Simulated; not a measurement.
# B4W8, r2SCAN: a self-consistent calculation at fixed positions

Program: an electronic-structure code (development build), plane waves with its own PAW datasets. The cell is strained, with displaced atoms. It was generated, and needn't be a real material.

## Input

Lengths are in Å, energies in eV and positions fractional. Keys for the starting density, mixing and convergence are left out.

```yaml
crystal:
  lattice:
    - [-5.617912, 0.021065, 4.876185]
    - [2.900006, -2.828011, 2.532595]
    - [2.778028, 2.605121, 2.414155]
  atoms:
    - { symbol: B, position: [0.129522, 0.131585, 0.138297] }
    - { symbol: B, position: [0.620515, 0.622243, 0.622844] }
    - { symbol: B, position: [0.37187, 0.374916, 0.379949] }
    - { symbol: B, position: [0.875297, 0.878128, 0.877749] }
    - { symbol: W, position: [0.424002, 0.929479, 0.243575] }
    - { symbol: W, position: [0.906372, 0.418206, 0.74541] }
    - { symbol: W, position: [0.333682, 0.494038, 0.833484] }
    - { symbol: W, position: [0.839163, 0.006817, 0.332319] }
    - { symbol: W, position: [0.085399, 0.583958, 0.241733] }
    - { symbol: W, position: [0.587076, 0.087424, 0.741869] }
    - { symbol: W, position: [0.165922, 0.998083, 0.668126] }
    - { symbol: W, position: [0.66413, 0.50872, 0.157583] }
kpoints:
  mp_grid: { grid: [3, 4, 4], shift: [0.5, 0.5, 0.5] }
magnetization:
  spin_polarized: false
scf:
  occupations: { method: fermi_dirac, width: 0.0155 }
  lower_state_search: "off"
hamiltonian:
  pseudopotentials: { kind: paw }
  xc: r2scan
basis:
  ecutwfc: 500
```

## Result

- Free energy: -83807.0102 eV per cell, -6983.9175 eV per atom (its zero depends on the PAW datasets)
- Energy extrapolated to zero smearing: -83807.0077 eV per cell
- Valence electrons: 124
- k-points at the start of the run: 24
- Spin: not polarised

Electrons near each atom are the smooth valence density's integral over a sphere (radii in Å: B 1.15, W 1.40). The spheres may overlap, only waves up to 11 Å⁻¹ are summed, and the values aren't ionic charges.

| Atom | Electrons |
|---|---|
| B 1 | 3.06 |
| B 2 | 3.08 |
| B 3 | 3.06 |
| B 4 | 3.07 |
| W 5 | 12.72 |
| W 6 | 12.71 |
| W 7 | 12.74 |
| W 8 | 12.72 |
| W 9 | 12.69 |
| W 10 | 12.78 |
| W 11 | 12.72 |
| W 12 | 12.74 |

Long-wave Fourier components of the smooth valence density, as its integral over the cell times exp(-iG·r), in electrons:

| h k l | d, Å | Re | Im |
|---|---|---|---|
| 1 0 0 | 7.367 | -0.45 | 0.87 |
| 0 1 0 | 4.518 | 0.18 | -1.11 |
| 0 0 1 | 4.264 | 0.60 | 0.21 |
| 1 -1 0 | 3.999 | -10.8 | -0.71 |
| 1 0 -1 | 3.829 | -10.6 | 0.04 |
| 0 1 1 | 3.724 | -0.88 | 0.24 |
| 1 1 0 | 3.718 | 0.13 | 0.38 |
| 2 0 0 | 3.683 | -0.04 | -0.10 |
| 1 0 1 | 3.566 | -1.02 | -0.56 |
| 1 -1 -1 | 3.526 | -0.71 | -0.13 |
| 1 1 1 | 3.152 | -0.34 | 1.22 |
| 2 -1 0 | 2.976 | -0.04 | -0.74 |
| 2 0 -1 | 2.908 | 0.09 | 1.64 |
| 2 -1 -1 | 2.822 | -24.2 | 0.70 |

This state isn't known to be the ground state.
